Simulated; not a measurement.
# I2V2O2, PBEsol: a self-consistent calculation at fixed positions

Program: an electronic-structure code (development build), plane waves with its own PAW datasets. The cell is a known structure type with other elements put in, then strained and with its atoms displaced. It was generated, and needn't be a real material.

## Input

Lengths are in Å, energies in eV and positions fractional. Keys for the starting density, mixing and convergence are left out.

```yaml
crystal:
  lattice:
    - [3.797605, 0.002586, 0.024026]
    - [0.002586, 3.801982, 1.2e-05]
    - [0.055132, 2.8e-05, 8.696734]
  atoms:
    - { symbol: I, position: [0.249049, 0.286386, 0.659519] }
    - { symbol: I, position: [0.733876, 0.760981, 0.363552] }
    - { symbol: V, position: [0.209351, 0.232693, 0.206765], spin: 2, spin_axis: [0.00634, 0.0, 0.99998] }
    - { symbol: V, position: [0.755636, 0.752359, 0.792569], spin: -2, spin_axis: [0.00634, 0.0, 0.99998] }
    - { symbol: O, position: [0.744708, 0.26926, 0.988724] }
    - { symbol: O, position: [0.252509, 0.734189, 0.991392] }
kpoints:
  mp_grid: { grid: [5, 5, 2], shift: [0.0, 0.0, 0.5] }
magnetization:
  noncollinear: true
  spin_orbit: false
scf:
  occupations: { method: gaussian, width: 0.0477 }
hamiltonian:
  pseudopotentials: { kind: paw }
  xc: pbesol
basis:
  ecutwfc: 420
```

## Result

- Free energy: -21751.2425 eV per cell, -3625.2071 eV per atom (its zero depends on the PAW datasets)
- Energy extrapolated to zero smearing: -21751.2393 eV per cell
- Valence electrons: 72
- k-points at the start of the run: 25
- Spin: spinor wavefunctions
- Total spin moment of the cell: about (0.0, 0.0, -4.0) μB

Electrons near each atom are the smooth valence density's integral over a sphere (radii in Å: I 1.40, V 1.40, O 0.95). The spheres may overlap, only waves up to 11 Å⁻¹ are summed, and the values aren't ionic charges. The spin moments are the program's own, under a smooth weight round each atom that overlaps its neighbours', so an atom can show some of a neighbour's spin and they needn't add up to the total.

| Atom | Electrons | Spin moment (x, y, z), μB |
|---|---|---|
| I 1 | 15.13 | 0.00, 0.00, 0.04 |
| I 2 | 15.10 | 0.00, 0.00, 0.04 |
| V 3 | 11.51 | -0.01, 0.00, -2.37 |
| V 4 | 11.60 | -0.01, 0.00, -2.22 |
| O 5 | 5.27 | 0.01, 0.00, 0.74 |
| O 6 | 5.27 | 0.01, 0.00, 0.74 |

Long-wave Fourier components of the smooth valence density, as its integral over the cell times exp(-iG·r), in electrons:

| h k l | d, Å | Re | Im |
|---|---|---|---|
| 0 0 1 | 8.696 | -0.64 | 2.11 |
| 0 0 2 | 4.348 | -14.1 | 2.32 |
| 0 1 0 | 3.802 | -1.81 | 0.35 |
| 1 0 0 | 3.797 | 1.39 | 0.24 |
| 1 0 1 | 3.496 | 2.00 | -2.24 |
| 0 1 -1 | 3.484 | -0.37 | 2.25 |
| 0 1 1 | 3.484 | 0.64 | -5.15 |
| 1 0 -1 | 3.464 | 0.37 | -0.22 |
| 0 0 3 | 2.899 | 14.7 | -2.43 |
| 1 0 2 | 2.878 | -28.7 | 0.47 |
| 0 1 -2 | 2.862 | 25.2 | 0.37 |
| 0 1 2 | 2.862 | -27.0 | 4.69 |
| 1 0 -2 | 2.842 | 24.2 | 4.33 |
| 1 1 0 | 2.689 | -24.8 | -0.68 |

This state isn't known to be the ground state.
